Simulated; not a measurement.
# Be, PBE: a self-consistent calculation at fixed positions

Program: an electronic-structure code (development build), plane waves with its own PAW datasets. The cell is a known structure type with other elements put in, then strained and with its atoms displaced. It was generated, and needn't be a real material.

## Input

Lengths are in Å, energies in eV and positions fractional. Keys for the starting density, mixing and convergence are left out.

```yaml
crystal:
  lattice:
    - [-1.352113, 1.339806, 1.096688]
    - [1.344246, -1.352427, 1.102451]
    - [1.372786, 1.3731, -1.111987]
  atoms:
    - { symbol: Be, position: [0.937705, 0.965926, 0.172233] }
kpoints:
  mp_grid: { grid: [10, 10, 9], shift: [0.5, 0.0, 0.5] }
magnetization:
  spin_polarized: false
scf:
  occupations: { method: fermi_dirac }
  lower_state_search: "off"
hamiltonian:
  pseudopotentials: { kind: paw }
  xc: pbe
basis:
  ecutwfc: 420
```

## Result

- Free energy: -92.6041 eV per cell, -92.6041 eV per atom (its zero depends on the PAW datasets)
- Energy extrapolated to zero smearing: -92.6011 eV per cell
- Valence electrons: 2
- k-points at the start of the run: 450
- Spin: not polarised

Electrons near each atom are the smooth valence density's integral over a sphere (radii in Å: Be 1.31). The spheres may overlap, only waves up to 11 Å⁻¹ are summed, and the values aren't ionic charges.

| Atom | Electrons |
|---|---|
| Be 1 | 2.34 |

Long-wave Fourier components of the smooth valence density, as its integral over the cell times exp(-iG·r), in electrons:

| h k l | d, Å | Re | Im |
|---|---|---|---|
| 0 0 1 | 1.934 | 0.02 | -0.04 |
| 0 1 -1 | 1.718 | -0.02 | -0.06 |
| 1 0 -1 | 1.715 | -0.01 | -0.06 |
| 0 1 0 | 1.704 | -0.06 | -0.01 |
| 1 0 0 | 1.699 | -0.06 | -0.02 |
| 1 -1 -1 | 1.358 | -0.01 | -0.04 |
| 1 -1 1 | 1.356 | -0.02 | 0.03 |
| 1 1 -1 | 1.099 | 0.00 | -0.03 |
| 0 1 -2 | 1.073 | 0.02 | -0.02 |
| 1 0 -2 | 1.073 | 0.02 | -0.01 |
| 0 1 1 | 1.063 | -0.01 | 0.02 |
| 1 0 1 | 1.061 | -0.02 | 0.01 |
| 1 -2 1 | 1.061 | -0.01 | 0.02 |
| 2 -1 -1 | 1.059 | 0.00 | -0.02 |

This state isn't known to be the ground state.
